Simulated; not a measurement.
# O3Cu2Sr, a composed functional: a self-consistent calculation at fixed positions

Program: an electronic-structure code (development build), plane waves with its own PAW datasets. The cell matches entry 4124613 of the Crystallography Open Database, at 0.991 times its volume per atom.

## Input

Lengths are in Å, energies in eV and positions fractional. Keys for the starting density, mixing and convergence are left out.

```yaml
crystal:
  lattice:
    - [1.95980346, 5.76425391, 0.0]
    - [1.95980346, -5.76425391, 0.0]
    - [0.0, 0.0, -3.48221176]
  atoms:
    - { symbol: O, position: [0.5, 0.5, 0.0] }
    - { symbol: Cu, position: [0.3342, 0.6658, 0.0], spin: 1.0 }
    - { symbol: Cu, position: [0.6658, 0.3342, 0.0], spin: -1.0 }
    - { symbol: O, position: [0.1699, 0.8301, 0.0] }
    - { symbol: O, position: [0.8301, 0.1699, 0.0] }
    - { symbol: Sr, position: [0.0, 0.0, 0.5] }
kpoints:
  mp_grid: { grid: [5, 5, 5], shift: [0, 0, 0] }
magnetization:
  spin_polarized: true
scf:
  occupations: { method: fermi_dirac }
hamiltonian:
  pseudopotentials: { kind: paw }
  xc:
    exchange: hjs_pbesol
    correlation: pbesol
    exx: { coeff: 0.216, omega: 0.171 }
basis:
  ecutwfc: 420
```

## Result

- Free energy: -18388.7115 eV per cell, -3064.7853 eV per atom (its zero depends on the PAW datasets)
- Energy extrapolated to zero smearing: -18388.7114 eV per cell
- Valence electrons: 66
- k-points at the start of the run: 27
- Spin: collinear
- Total spin moment of the cell: about 0.0 μB

Electrons near each atom are the smooth valence density's integral over a sphere (radii in Å: O 0.95, Cu 1.40, Sr 1.40). The spheres may overlap, only waves up to 11 Å⁻¹ are summed, and the values aren't ionic charges. The spin moments are the program's own, from other spheres that don't overlap.

| Atom | Electrons | Spin moment, μB |
|---|---|---|
| O 1 | 5.73 | 0.00 |
| Cu 2 | 19.16 | 0.69 |
| Cu 3 | 19.16 | -0.69 |
| O 4 | 5.72 | -0.05 |
| O 5 | 5.72 | 0.05 |
| Sr 6 | 8.13 | 0.00 |

Long-wave Fourier components of the smooth valence density, as its integral over the cell times exp(-iG·r), in electrons:

| h k l | d, Å | Re | Im |
|---|---|---|---|
| 1 -1 0 | 5.764 | -9.66 | 0.00 |
| 0 1 0 | 3.711 | -10.1 | 0.00 |
| 1 0 0 | 3.711 | -10.1 | 0.00 |
| 0 0 1 | 3.482 | 39.9 | 0.00 |
| 1 -1 1 | 2.981 | -18.9 | 0.00 |
| 1 -1 -1 | 2.981 | -18.9 | 0.00 |
| 2 -2 0 | 2.882 | -9.54 | 0.00 |
| 1 -2 0 | 2.744 | 19.0 | 0.00 |
| 2 -1 0 | 2.744 | 19.0 | 0.00 |
| 0 1 1 | 2.539 | -17.3 | 0.00 |
| 0 1 -1 | 2.539 | -17.3 | 0.00 |
| 1 0 1 | 2.539 | -17.3 | 0.00 |
| 1 0 -1 | 2.539 | -17.3 | 0.00 |
| 2 -2 1 | 2.220 | -15.2 | 0.00 |

This state isn't known to be the ground state.
